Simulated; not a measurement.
# BiS4NdLi2, PBE: a self-consistent calculation at fixed positions

Program: an electronic-structure code (development build), plane waves with its own PAW datasets. The cell is disordered. It was generated, and needn't be a real material.

## Input

Lengths are in Å, energies in eV and positions fractional. Keys for the starting density, mixing and convergence are left out.

```yaml
crystal:
  lattice:
    - [6.45777, -0.783975, -0.158907]
    - [-0.567097, 4.896816, -0.549188]
    - [0.327967, 0.830628, 6.39463]
  atoms:
    - { symbol: Bi, position: [0.891494, 0.184578, 0.941981] }
    - { symbol: S, position: [0.340376, 0.524293, 0.601366] }
    - { symbol: S, position: [0.836015, 0.289788, 0.49586] }
    - { symbol: S, position: [0.510229, 0.342778, 0.286292] }
    - { symbol: S, position: [0.750154, 0.824006, 0.313822] }
    - { symbol: Nd, position: [0.212899, 0.76712, 0.159255] }
    - { symbol: Li, position: [0.022147, 0.793919, 0.647709] }
    - { symbol: Li, position: [0.627564, 0.60472, 0.911769] }
kpoints:
  mp_grid: { grid: [3, 4, 3], shift: [0.0, 0.0, 0.0] }
magnetization:
  spin_polarized: false
scf:
  occupations: { method: fermi_dirac }
  lower_state_search: "off"
hamiltonian:
  pseudopotentials: { kind: paw }
  xc: pbe
basis:
  ecutwfc: 420
```

## Result

- Free energy: -23745.4474 eV per cell, -2968.1809 eV per atom (its zero depends on the PAW datasets)
- Energy extrapolated to zero smearing: -23745.0430 eV per cell
- Valence electrons: 59
- k-points at the start of the run: 19
- Spin: not polarised

Electrons near each atom are the smooth valence density's integral over a sphere (radii in Å: Bi 1.40, S 1.32, Nd 1.40, Li 1.40). The spheres may overlap, only waves up to 11 Å⁻¹ are summed, and the values aren't ionic charges.

| Atom | Electrons |
|---|---|
| Bi 1 | 12.78 |
| S 2 | 5.06 |
| S 3 | 5.06 |
| S 4 | 5.10 |
| S 5 | 5.10 |
| Nd 6 | 11.38 |
| Li 7 | 2.50 |
| Li 8 | 2.51 |

Long-wave Fourier components of the smooth valence density, as its integral over the cell times exp(-iG·r), in electrons:

| h k l | d, Å | Re | Im |
|---|---|---|---|
| 0 0 1 | 6.456 | 6.46 | -8.25 |
| 1 0 0 | 6.332 | 8.10 | 3.81 |
| 0 1 0 | 4.827 | -1.51 | -0.36 |
| 1 0 1 | 4.552 | 2.70 | 5.40 |
| 1 0 -1 | 4.490 | 11.7 | -4.03 |
| 1 -1 0 | 4.351 | -5.71 | 8.06 |
| 0 1 1 | 3.893 | 13.8 | -3.10 |
| 0 1 -1 | 3.839 | -1.62 | -0.24 |
| 1 -1 -1 | 3.614 | 2.91 | 1.24 |
| 1 -1 1 | 3.602 | -11.2 | 7.61 |
| 1 1 0 | 3.473 | 19.9 | 0.96 |
| 0 0 2 | 3.228 | 2.83 | -0.45 |
| 2 0 0 | 3.166 | -5.20 | 7.36 |
| 1 1 1 | 3.082 | 11.0 | -6.78 |

This state isn't known to be the ground state.
